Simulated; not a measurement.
# SnPd2Y, r2SCAN with spin-orbit coupling: a self-consistent calculation at fixed positions

Program: an electronic-structure code (development build), plane waves with its own PAW datasets. The cell is a crystal's, with a point defect. It was generated, and needn't be a real material.

## Input

Lengths are in Å, energies in eV and positions fractional. Keys for the starting density, mixing and convergence are left out.

```yaml
crystal:
  lattice:
    - [0.02458, 3.421682, 3.400188]
    - [3.42862, 0.039216, 3.385552]
    - [3.460505, 3.438931, 0.007331]
  atoms:
    - { symbol: Sn, position: [0.576106, 0.464155, 0.490138] }
    - { symbol: Pd, position: [0.26717, 0.260127, 0.316263], spin: 1, spin_axis: [0.70931, 0.70489, 0.0015] }
    - { symbol: Pd, position: [0.815586, 0.684307, 0.772914], spin: 1, spin_axis: [0.70931, 0.70489, 0.0015] }
    - { symbol: "Y", position: [0.947775, 0.00402, 0.042714] }
kpoints:
  mp_grid: { grid: [5, 5, 5], shift: [0.5, 0.0, 0.5] }
magnetization:
  noncollinear: true
  spin_orbit: true
scf:
  occupations: { method: fermi_dirac, width: 0.0781 }
hamiltonian:
  pseudopotentials: { kind: paw_fr }
  xc: r2scan
basis:
  ecutwfc: 500
```

## Result

- Free energy: -23843.3024 eV per cell, -5960.8256 eV per atom (its zero depends on the PAW datasets)
- Energy extrapolated to zero smearing: -23843.2837 eV per cell
- Valence electrons: 61
- k-points at the start of the run: 125
- Spin: spinor wavefunctions, with every site's spin moment under 0.01 μB

Electrons near each atom are the smooth valence density's integral over a sphere (radii in Å: Sn 1.40, Pd 1.40, Y 1.40). The spheres may overlap, only waves up to 11 Å⁻¹ are summed, and the values aren't ionic charges.

| Atom | Electrons |
|---|---|
| Sn 1 | 12.33 |
| Pd 2 | 17.39 |
| Pd 3 | 17.36 |
| Y 4 | 8.99 |

Long-wave Fourier components of the smooth valence density, as the integral over the cell of the density times exp(-iG·r), in electrons:

| h k l | d, Å | Re | Im |
|---|---|---|---|
| 1 1 1 | 3.965 | 2.81 | -0.05 |
| 0 0 1 | 3.954 | -7.00 | -1.37 |
| 1 0 0 | 3.928 | 1.68 | 5.72 |
| 0 1 0 | 3.905 | -9.34 | -3.52 |
| 0 1 1 | 3.432 | -9.35 | 3.35 |
| 1 0 1 | 3.410 | -7.72 | 9.95 |
| 1 1 0 | 3.389 | -11.0 | 1.72 |
| 1 1 2 | 2.439 | 24.8 | -12.6 |
| 1 0 -1 | 2.414 | 27.0 | -0.80 |
| 2 1 1 | 2.412 | 24.1 | -13.7 |
| 1 2 1 | 2.409 | 27.0 | -2.97 |
| 1 -1 0 | 2.399 | 24.4 | -10.2 |
| 0 1 -1 | 2.396 | 26.9 | 10.2 |
| 0 1 2 | 2.075 | 4.57 | -6.42 |

This state isn't known to be the ground state.
